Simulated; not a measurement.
# S2GdK, PBE: a self-consistent calculation at fixed positions

Program: an electronic-structure code (development build), plane waves with its own PAW datasets. The cell is strained, with displaced atoms. It was generated, and needn't be a real material.

## Input

Lengths are in Å, energies in eV and positions fractional. Keys for the starting density, mixing and convergence are left out.

```yaml
crystal:
  lattice:
    - [1.997611, 3.404439, 0.046405]
    - [-1.996109, 3.403572, 0.031694]
    - [0.025876, -2.188488, 6.884515]
  atoms:
    - { symbol: S, position: [0.208298, 0.25772, 0.70348] }
    - { symbol: S, position: [0.769118, 0.770149, 0.292879] }
    - { symbol: Gd, position: [0.487186, 0.525729, 0.524679] }
    - { symbol: K, position: [0.006346, 0.997115, 0.00343] }
kpoints:
  mp_grid: { grid: [5, 5, 3], shift: [0.5, 0.5, 0.5] }
magnetization:
  spin_polarized: false
scf:
  occupations: { method: fermi_dirac }
  lower_state_search: "off"
hamiltonian:
  pseudopotentials: { kind: paw }
  xc: pbe
basis:
  ecutwfc: 420
```

## Result

- Free energy: -12673.8149 eV per cell, -3168.4537 eV per atom (its zero depends on the PAW datasets)
- Energy extrapolated to zero smearing: -12673.4198 eV per cell
- Valence electrons: 39
- k-points at the start of the run: 38
- Spin: not polarised

Electrons near each atom are the smooth valence density's integral over a sphere (radii in Å: S 1.32, Gd 1.40, K 1.40). The spheres may overlap, only waves up to 11 Å⁻¹ are summed, and the values aren't ionic charges.

| Atom | Electrons |
|---|---|
| S 1 | 5.52 |
| S 2 | 5.37 |
| Gd 3 | 15.96 |
| K 4 | 7.91 |

Long-wave Fourier components of the smooth valence density, as its integral over the cell times exp(-iG·r), in electrons:

| h k l | d, Å | Re | Im |
|---|---|---|---|
| 0 0 1 | 6.909 | -10.8 | 2.20 |
| 0 0 2 | 3.454 | 11.2 | -3.98 |
| 1 0 0 | 3.408 | -4.65 | -1.08 |
| 0 1 0 | 3.400 | -5.53 | 1.93 |
| 1 1 -1 | 3.346 | -5.50 | -0.84 |
| 0 1 -1 | 3.263 | 10.7 | 0.73 |
| 1 1 0 | 3.256 | 10.6 | -0.93 |
| 1 0 -1 | 3.251 | 10.2 | 2.16 |
| 1 0 1 | 2.893 | 19.5 | -0.68 |
| 0 1 1 | 2.875 | 19.3 | -3.53 |
| 1 1 -2 | 2.815 | 19.0 | 2.16 |
| 1 1 1 | 2.661 | -2.60 | 2.00 |
| 0 1 -2 | 2.642 | -2.73 | -1.34 |
| 1 0 -2 | 2.626 | -2.67 | -3.46 |

This state isn't known to be the ground state.
